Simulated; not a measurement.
# Pb2Ni2O6, PBE +U: a self-consistent calculation at fixed positions

Program: an electronic-structure code (development build), plane waves with its own PAW datasets. The cell is a known structure type with other elements put in, at an estimated volume. It was generated, and needn't be a real material.

## Input

Lengths are in Å, energies in eV and positions fractional. Keys for the starting density, mixing and convergence are left out.

```yaml
crystal:
  lattice:
    - [3.90826802, 0.0, 0.0]
    - [0.0, 7.81653603, 0.0]
    - [0.0, 0.0, 4.00400476]
  atoms:
    - { symbol: Pb, position: [0.0, 0.0, 0.0] }
    - { symbol: Pb, position: [0.0, 0.5, 0.0] }
    - { symbol: Ni, position: [0.5, 0.25, 0.525] }
    - { symbol: Ni, position: [0.5, 0.75, 0.525] }
    - { symbol: O, position: [0.5, 0.25, 0.072] }
    - { symbol: O, position: [0.5, 0.75, 0.072] }
    - { symbol: O, position: [0.5, 0.0, 0.572] }
    - { symbol: O, position: [0.5, 0.5, 0.572] }
    - { symbol: O, position: [0.0, 0.25, 0.572] }
    - { symbol: O, position: [0.0, 0.75, 0.572] }
kpoints:
  mp_grid: { grid: [5, 3, 5], shift: [0.5, 0.5, 0.0] }
magnetization:
  spin_polarized: true
scf:
  occupations: { method: fermi_dirac }
hamiltonian:
  pseudopotentials: { kind: paw }
  xc: pbe
  hubbard:
    projectors: all-electron-ortho-atomic
    sites: [{ species: Ni, l: d, u_eff: 3.51 }]
    double_counting: amf
basis:
  ecutwfc: 420
```

## Result

- Free energy: -38890.2535 eV per cell, -3889.0253 eV per atom (its zero depends on the PAW datasets)
- Energy extrapolated to zero smearing: -38890.1487 eV per cell
- Valence electrons: 100
- k-points at the start of the run: 18
- Spin: collinear
- Total spin moment of the cell: about 1.1 μB

Electrons near each atom are the smooth valence density's integral over a sphere (radii in Å: Pb 1.40, Ni 1.38, O 0.95). The spheres may overlap, only waves up to 11 Å⁻¹ are summed, and the values aren't ionic charges. The spin moments are the program's own, from other spheres that don't overlap.

| Atom | Electrons | Spin moment, μB |
|---|---|---|
| Pb 1 | 11.71 | -0.02 |
| Pb 2 | 11.71 | -0.02 |
| Ni 3 | 18.20 | 0.83 |
| Ni 4 | 18.20 | 0.83 |
| O 5 | 5.57 | -0.12 |
| O 6 | 5.57 | -0.12 |
| O 7 | 5.57 | -0.09 |
| O 8 | 5.57 | -0.09 |
| O 9 | 5.57 | -0.09 |
| O 10 | 5.57 | -0.09 |

Long-wave Fourier components of the smooth valence density, as its integral over the cell times exp(-iG·r), in electrons:

| h k l | d, Å | Re | Im |
|---|---|---|---|
| 0 0 1 | 4.004 | -19.8 | 9.07 |
| 1 0 0 | 3.908 | -21.1 | 0.00 |
| 0 2 0 | 3.908 | -21.1 | 0.00 |
| 1 0 1 | 2.797 | 31.6 | -0.28 |
| 1 0 -1 | 2.797 | 31.6 | 0.28 |
| 0 2 1 | 2.797 | 31.6 | -0.28 |
| 0 2 -1 | 2.797 | 31.6 | 0.28 |
| 1 2 0 | 2.764 | 30.7 | 0.00 |
| 1 -2 0 | 2.764 | 30.7 | 0.00 |
| 1 2 1 | 2.274 | 6.91 | -5.72 |
| 1 2 -1 | 2.274 | 6.91 | 5.72 |
| 1 -2 1 | 2.274 | 6.91 | -5.72 |
| 1 -2 -1 | 2.274 | 6.91 | 5.72 |
| 0 0 2 | 2.002 | 39.5 | -20.5 |

This state isn't known to be the ground state.
